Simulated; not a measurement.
# Na2O2Hg, PBEsol: a self-consistent calculation at fixed positions

Program: an electronic-structure code (development build), plane waves with its own PAW datasets. The cell is strained, with displaced atoms. It was generated, and needn't be a real material.

## Input

Lengths are in Å, energies in eV and positions fractional. Keys for the starting density, mixing and convergence are left out.

```yaml
crystal:
  lattice:
    - [0.01205, 3.415912, -0.01605]
    - [3.366867, 0.01205, 0.011413]
    - [1.66722, 1.745253, -6.615406]
  atoms:
    - { symbol: Na, position: [0.318261, 0.300208, 0.357045] }
    - { symbol: Na, position: [0.663876, 0.659743, 0.657599] }
    - { symbol: O, position: [0.172705, 0.15436, 0.708098] }
    - { symbol: O, position: [0.851336, 0.884632, 0.29267] }
    - { symbol: Hg, position: [0.987885, 0.993287, 0.010252] }
kpoints:
  mp_grid: { grid: [6, 6, 3], shift: [0.5, 0.0, 0.0] }
magnetization:
  spin_polarized: false
scf:
  occupations: { method: gaussian, width: 0.2242 }
  lower_state_search: "off"
hamiltonian:
  pseudopotentials: { kind: paw }
  xc: pbesol
basis:
  ecutwfc: 420
```

## Result

- Free energy: -17741.6751 eV per cell, -3548.3350 eV per atom (its zero depends on the PAW datasets)
- Energy extrapolated to zero smearing: -17741.6751 eV per cell
- Valence electrons: 50
- k-points at the start of the run: 54
- Spin: not polarised

Electrons near each atom are the smooth valence density's integral over a sphere (radii in Å: Na 1.40, O 0.95, Hg 1.40). The spheres may overlap, only waves up to 11 Å⁻¹ are summed, and the values aren't ionic charges.

| Atom | Electrons |
|---|---|
| Na 1 | 8.44 |
| Na 2 | 8.43 |
| O 3 | 5.60 |
| O 4 | 5.67 |
| Hg 5 | 19.01 |

Long-wave Fourier components of the smooth valence density, as the integral over the cell of the density times exp(-iG·r), in electrons:

| h k l | d, Å | Re | Im |
|---|---|---|---|
| 0 0 1 | 6.613 | 5.08 | -0.66 |
| 1 0 1 | 3.315 | 13.8 | -0.41 |
| 0 0 2 | 3.306 | 0.58 | -1.28 |
| 1 0 0 | 3.300 | 12.0 | 0.27 |
| 0 1 0 | 3.268 | 13.7 | -0.96 |
| 0 1 1 | 3.257 | 11.8 | -1.47 |
| 1 0 2 | 2.713 | 16.5 | -0.45 |
| 1 0 -1 | 2.688 | 15.8 | 3.45 |
| 0 1 -1 | 2.684 | 16.1 | 4.24 |
| 0 1 2 | 2.667 | 15.9 | 0.47 |
| 1 1 1 | 2.406 | 29.0 | 0.70 |
| 1 -1 0 | 2.389 | 29.0 | -0.15 |
| 1 1 2 | 2.263 | 0.94 | -0.37 |
| 1 1 0 | 2.260 | 0.35 | 0.22 |

This state isn't known to be the ground state.
